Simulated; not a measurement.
# P4Ge2Zn2, PBE: a self-consistent calculation at fixed positions

Program: an electronic-structure code (development build), plane waves with its own PAW datasets. The cell is a crystal's, with a point defect. It was generated, and needn't be a real material.

## Input

Lengths are in Å, energies in eV and positions fractional. Keys for the starting density, mixing and convergence are left out.

```yaml
crystal:
  lattice:
    - [-0.006184, 5.46882, 0.014221]
    - [5.526953, -0.006184, 0.009618]
    - [2.750907, 2.717306, -5.380378]
  atoms:
    - { symbol: P, position: [0.508175, 0.50496, 0.994844] }
    - { symbol: Ge, position: [0.255154, 0.75114, 0.498071] }
    - { symbol: Zn, position: [0.001361, 0.00347, 0.992625] }
    - { symbol: Zn, position: [0.751536, 0.24933, 0.500481] }
    - { symbol: P, position: [0.369203, 0.386413, 0.754597] }
    - { symbol: Ge, position: [0.608553, 0.121941, 0.25115] }
    - { symbol: P, position: [0.872809, 0.860723, 0.749516] }
    - { symbol: P, position: [0.141842, 0.624427, 0.251908] }
kpoints:
  mp_grid: { grid: [4, 4, 4], shift: [0.5, 0.5, 0.0] }
magnetization:
  spin_polarized: false
scf:
  occupations: { method: fermi_dirac }
  lower_state_search: "off"
hamiltonian:
  pseudopotentials: { kind: paw }
  xc: pbe
basis:
  ecutwfc: 420
```

## Result

- Free energy: -18251.1109 eV per cell, -2281.3889 eV per atom (its zero depends on the PAW datasets)
- Energy extrapolated to zero smearing: -18251.1084 eV per cell
- Valence electrons: 72
- k-points at the start of the run: 32
- Spin: not polarised

Electrons near each atom are the smooth valence density's integral over a sphere (radii in Å: P 1.39, Ge 1.40, Zn 1.40). The spheres may overlap, only waves up to 11 Å⁻¹ are summed, and the values aren't ionic charges.

| Atom | Electrons |
|---|---|
| P 1 | 4.64 |
| Ge 2 | 13.32 |
| Zn 3 | 11.46 |
| Zn 4 | 11.46 |
| P 5 | 4.60 |
| Ge 6 | 13.25 |
| P 7 | 4.63 |
| P 8 | 4.60 |

Long-wave Fourier components of the smooth valence density, as its integral over the cell times exp(-iG·r), in electrons:

| h k l | d, Å | Re | Im |
|---|---|---|---|
| 0 0 1 | 5.392 | -8.66 | -8.18 |
| 0 1 0 | 4.926 | 12.9 | -4.09 |
| 0 1 1 | 4.912 | 0.66 | -7.91 |
| 1 0 0 | 4.888 | -0.35 | 3.41 |
| 1 0 1 | 4.867 | 12.0 | 9.05 |
| 1 -1 0 | 3.892 | -16.7 | -0.06 |
| 1 1 1 | 3.883 | -0.10 | 1.23 |
| 1 1 0 | 3.160 | 28.0 | 15.0 |
| 1 -1 -1 | 3.158 | 29.9 | -16.7 |
| 1 -1 1 | 3.154 | 28.6 | 16.1 |
| 1 1 2 | 3.142 | 29.9 | -15.5 |
| 0 1 -1 | 3.018 | 12.1 | 4.29 |
| 1 0 -1 | 3.011 | 2.42 | -5.64 |
| 0 1 2 | 3.009 | 1.25 | 6.96 |

This state isn't known to be the ground state.
